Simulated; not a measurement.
# Si2Li2Ga2, r2SCAN: a self-consistent calculation at fixed positions

Program: an electronic-structure code (development build), plane waves with its own PAW datasets. The cell is a slab in vacuum. It was generated, and needn't be a real material.

## Input

Lengths are in Å, energies in eV and positions fractional. Keys for the starting density, mixing and convergence are left out.

```yaml
crystal:
  lattice:
    - [4.06059, 0.0, 0.0]
    - [2.116451, -3.623876, 0.0]
    - [0.0, 0.0, 22.38639045]
  atoms:
    - { symbol: Si, position: [0.759066, 0.751652, 0.46003019] }
    - { symbol: Si, position: [0.055175, 0.091696, 0.62030502] }
    - { symbol: Li, position: [0.042958, 0.138486, 0.37969498] }
    - { symbol: Li, position: [0.480967, 0.458967, 0.53560794] }
    - { symbol: Ga, position: [0.418838, 0.372038, 0.41406309] }
    - { symbol: Ga, position: [0.842223, 0.640829, 0.57828964] }
kpoints:
  mp_grid: { grid: [5, 5, 1], shift: [0.5, 0.0, 0.0] }
magnetization:
  spin_polarized: false
scf:
  occupations: { method: fermi_dirac }
  lower_state_search: "off"
hamiltonian:
  pseudopotentials: { kind: paw }
  xc: r2scan
efield:
  axis: 3
  dipole_correction: true
basis:
  ecutwfc: 500
```

## Result

- Free energy: -9266.8724 eV per cell, -1544.4787 eV per atom (its zero depends on the PAW datasets)
- Energy extrapolated to zero smearing: -9266.8376 eV per cell
- Valence electrons: 40
- k-points at the start of the run: 13
- Spin: not polarised

Electrons near each atom are the smooth valence density's integral over a sphere (radii in Å: Si 1.40, Li 1.40, Ga 1.40). The spheres may overlap, only waves up to 11 Å⁻¹ are summed, and the values aren't ionic charges.

| Atom | Electrons |
|---|---|
| Si 1 | 3.15 |
| Si 2 | 3.08 |
| Li 3 | 2.72 |
| Li 4 | 2.98 |
| Ga 5 | 12.15 |
| Ga 6 | 12.23 |

Long-wave Fourier components of the smooth valence density, as its integral over the cell times exp(-iG·r), in electrons:

| h k l | d, Å | Re | Im |
|---|---|---|---|
| 0 0 1 | 22.386 | -34.1 | -0.18 |
| 0 0 2 | 11.193 | 19.1 | 0.37 |
| 0 0 3 | 7.462 | -1.26 | -0.26 |
| 0 0 4 | 5.597 | -13.0 | -0.57 |
| 0 0 5 | 4.477 | 20.2 | 2.11 |
| 0 0 6 | 3.731 | -20.2 | -3.63 |
| 0 1 0 | 3.624 | -12.6 | -0.80 |
| 1 1 0 | 3.578 | -5.29 | 6.37 |
| 0 1 1 | 3.577 | 4.24 | 0.31 |
| 0 1 -1 | 3.577 | 18.7 | -0.12 |
| 1 1 1 | 3.533 | 9.86 | -10.9 |
| 1 1 -1 | 3.533 | -0.07 | -0.84 |
| 1 0 0 | 3.506 | -1.88 | 3.69 |
| 1 0 1 | 3.464 | -3.79 | 2.58 |

This state isn't known to be the ground state.
